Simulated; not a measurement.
# Na2O6N2, a composed functional: a self-consistent calculation at fixed positions

Program: an electronic-structure code (development build), plane waves with its own PAW datasets. The cell is disordered. It was generated, and needn't be a real material.

## Input

Lengths are in Å, energies in eV and positions fractional. Keys for the starting density, mixing and convergence are left out.

```yaml
crystal:
  lattice:
    - [5.102982, -0.458576, 0.248933]
    - [-0.896521, 5.636724, 0.277174]
    - [-0.245753, 0.267784, 4.812203]
  atoms:
    - { symbol: Na, position: [0.855008, 0.342829, 0.493411] }
    - { symbol: Na, position: [0.291503, 0.902231, 0.399929] }
    - { symbol: O, position: [0.364048, 0.374667, 0.217536] }
    - { symbol: O, position: [0.231187, 0.686543, 0.929146] }
    - { symbol: O, position: [0.383554, 0.468792, 0.598683] }
    - { symbol: O, position: [0.493343, 0.222516, 0.91896] }
    - { symbol: O, position: [0.77859, 0.845931, 0.525082] }
    - { symbol: O, position: [0.113394, 0.081319, 0.844546] }
    - { symbol: "N", position: [0.65039, 0.682928, 0.187222] }
    - { symbol: "N", position: [0.614348, 0.926221, 0.860844] }
kpoints:
  mp_grid: { grid: [4, 3, 4], shift: [0.0, 0.5, 0.0] }
magnetization:
  spin_polarized: false
scf:
  occupations: { method: fermi_dirac }
  lower_state_search: "off"
hamiltonian:
  pseudopotentials: { kind: paw }
  xc:
    exchange: { pbe: { weight: 1.0, kappa: 0.64, mu: 0.2362 } }
    correlation: pbe
basis:
  ecutwfc: 420
```

## Result

- Free energy: -7121.3922 eV per cell, -712.1392 eV per atom (its zero depends on the PAW datasets)
- Energy extrapolated to zero smearing: -7121.2499 eV per cell
- Valence electrons: 64
- k-points at the start of the run: 26
- Spin: not polarised

Electrons near each atom are the smooth valence density's integral over a sphere (radii in Å: Na 1.40, O 0.95, N 1.02). The spheres may overlap, only waves up to 11 Å⁻¹ are summed, and the values aren't ionic charges.

| Atom | Electrons |
|---|---|
| Na 1 | 8.15 |
| Na 2 | 8.20 |
| O 3 | 5.20 |
| O 4 | 5.17 |
| O 5 | 5.18 |
| O 6 | 5.20 |
| O 7 | 5.26 |
| O 8 | 5.17 |
| N 9 | 4.12 |
| N 10 | 4.12 |

Long-wave Fourier components of the smooth valence density, as its integral over the cell times exp(-iG·r), in electrons:

| h k l | d, Å | Re | Im |
|---|---|---|---|
| 0 1 0 | 5.509 | 1.70 | 0.52 |
| 1 0 0 | 4.976 | -9.86 | -6.58 |
| 0 0 1 | 4.795 | -5.81 | 2.56 |
| 1 -1 0 | 4.240 | 2.79 | 0.61 |
| 0 1 1 | 3.837 | 5.55 | 4.38 |
| 1 0 1 | 3.489 | -6.01 | -3.49 |
| 0 1 -1 | 3.431 | -0.40 | -4.66 |
| 1 0 -1 | 3.418 | -4.77 | -9.01 |
| 1 1 0 | 3.314 | 3.40 | -1.35 |
| 1 -1 -1 | 3.292 | 6.39 | -1.08 |
| 1 -1 1 | 3.072 | 0.05 | -2.08 |
| 1 1 1 | 2.837 | -6.92 | 10.3 |
| 0 2 0 | 2.755 | -2.78 | 13.7 |
| 1 -2 0 | 2.704 | 2.99 | -3.59 |

This state isn't known to be the ground state.
